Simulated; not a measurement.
# LuAl3, r2SCAN: a self-consistent calculation at fixed positions

Program: an electronic-structure code (development build), plane waves with its own PAW datasets. The cell is a known structure type with other elements put in, at an estimated volume. It was generated, and needn't be a real material.

## Input

Lengths are in Å, energies in eV and positions fractional. Keys for the starting density, mixing and convergence are left out.

```yaml
crystal:
  lattice:
    - [0.0, 3.975594, 0.0]
    - [3.975594, 0.0, 0.0]
    - [1.987797, 1.987797, -4.4195]
  atoms:
    - { symbol: Lu, position: [0.5, 0.5, 0.0] }
    - { symbol: Al, position: [0.0, 0.0, 0.0] }
    - { symbol: Al, position: [0.75, 0.25, 0.5] }
    - { symbol: Al, position: [0.25, 0.75, 0.5] }
kpoints:
  mp_grid: { grid: [5, 5, 4], shift: [0.0, 0.0, 0.0] }
magnetization:
  spin_polarized: false
scf:
  occupations: { method: fermi_dirac, width: 0.0678 }
  lower_state_search: "off"
hamiltonian:
  pseudopotentials: { kind: paw }
  xc: r2scan
basis:
  ecutwfc: 500
```

## Result

- Free energy: -16366.1470 eV per cell, -4091.5368 eV per atom (its zero depends on the PAW datasets)
- Energy extrapolated to zero smearing: -16366.1378 eV per cell
- Valence electrons: 34
- k-points at the start of the run: 33
- Spin: not polarised

Electrons near each atom are the smooth valence density's integral over a sphere (radii in Å: Lu 1.40, Al 1.40). The spheres may overlap, only waves up to 11 Å⁻¹ are summed, and the values aren't ionic charges.

| Atom | Electrons |
|---|---|
| Lu 1 | 23.17 |
| Al 2 | 2.20 |
| Al 3 | 2.17 |
| Al 4 | 2.17 |

Long-wave Fourier components of the smooth valence density, as the integral over the cell of the density times exp(-iG·r), in electrons:

| h k l | d, Å | Re | Im |
|---|---|---|---|
| 0 0 1 | 4.420 | 19.2 | 0.00 |
| 0 1 0 | 3.626 | -18.0 | 0.00 |
| 0 1 1 | 3.626 | -18.1 | 0.00 |
| 1 0 0 | 3.626 | -18.0 | 0.00 |
| 1 0 1 | 3.626 | -18.1 | 0.00 |
| 1 1 1 | 2.811 | 16.1 | 0.00 |
| 1 -1 0 | 2.811 | 16.1 | 0.00 |
| 1 1 0 | 2.372 | 14.6 | 0.00 |
| 1 -1 1 | 2.372 | 14.6 | 0.00 |
| 1 -1 -1 | 2.372 | 14.6 | 0.00 |
| 1 1 2 | 2.372 | 14.6 | 0.00 |
| 0 1 2 | 2.367 | -14.6 | 0.00 |
| 0 1 -1 | 2.367 | -14.6 | 0.00 |
| 1 0 2 | 2.367 | -14.6 | 0.00 |

This state isn't known to be the ground state.
